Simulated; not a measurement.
# HSiGaY, r2SCAN: a self-consistent calculation at fixed positions

Program: an electronic-structure code (development build), plane waves with its own PAW datasets. The cell is a known structure type with other elements put in, then strained and with its atoms displaced. It was generated, and needn't be a real material.

## Input

Lengths are in Å, energies in eV and positions fractional. Keys for the starting density, mixing and convergence are left out.

```yaml
crystal:
  lattice:
    - [4.05585, -0.136726, -0.015184]
    - [-2.146333, 3.797437, 0.095156]
    - [-0.017677, 0.117711, 5.068974]
  atoms:
    - { symbol: H, position: [0.649078, 0.32605, 0.914693] }
    - { symbol: Si, position: [0.313662, 0.63414, 0.401117] }
    - { symbol: Ga, position: [0.656612, 0.32708, 0.589286] }
    - { symbol: "Y", position: [0.985574, 0.98272, 0.99534] }
kpoints:
  mp_grid: { grid: [5, 5, 4], shift: [0.5, 0.5, 0.5] }
magnetization:
  spin_polarized: false
scf:
  occupations: { method: methfessel_paxton, width: 0.0145 }
  lower_state_search: "off"
hamiltonian:
  pseudopotentials: { kind: paw }
  xc: r2scan
basis:
  ecutwfc: 500
```

## Result

- Free energy: -8305.7760 eV per cell, -2076.4440 eV per atom (its zero depends on the PAW datasets)
- Energy extrapolated to zero smearing: -8305.7760 eV per cell
- Valence electrons: 29
- k-points at the start of the run: 50
- Spin: not polarised

Electrons near each atom are the smooth valence density's integral over a sphere (radii in Å: H 0.66, Si 1.40, Ga 1.40, Y 1.40). The spheres may overlap, only waves up to 11 Å⁻¹ are summed, and the values aren't ionic charges.

| Atom | Electrons |
|---|---|
| H 1 | 0.69 |
| Si 2 | 3.19 |
| Ga 3 | 12.23 |
| Y 4 | 8.74 |

Long-wave Fourier components of the smooth valence density, as its integral over the cell times exp(-iG·r), in electrons:

| h k l | d, Å | Re | Im |
|---|---|---|---|
| 0 0 1 | 5.065 | -2.86 | 5.08 |
| 0 1 0 | 3.720 | 0.11 | -7.63 |
| 1 -1 0 | 3.658 | 0.39 | -8.05 |
| 1 0 0 | 3.463 | -0.57 | 7.86 |
| 0 1 1 | 3.067 | 14.4 | 4.44 |
| 1 -1 -1 | 3.005 | 3.84 | 7.40 |
| 0 1 -1 | 2.934 | 3.84 | 7.98 |
| 1 -1 1 | 2.928 | 13.8 | 3.29 |
| 1 0 1 | 2.882 | 4.28 | -7.12 |
| 1 0 -1 | 2.836 | 13.5 | -2.23 |
| 0 0 2 | 2.532 | 8.26 | -6.24 |
| 1 -2 0 | 2.179 | 11.4 | -0.56 |
| 0 1 2 | 2.140 | -3.89 | 0.35 |
| 1 -1 -2 | 2.109 | 6.97 | -6.12 |

This state isn't known to be the ground state.
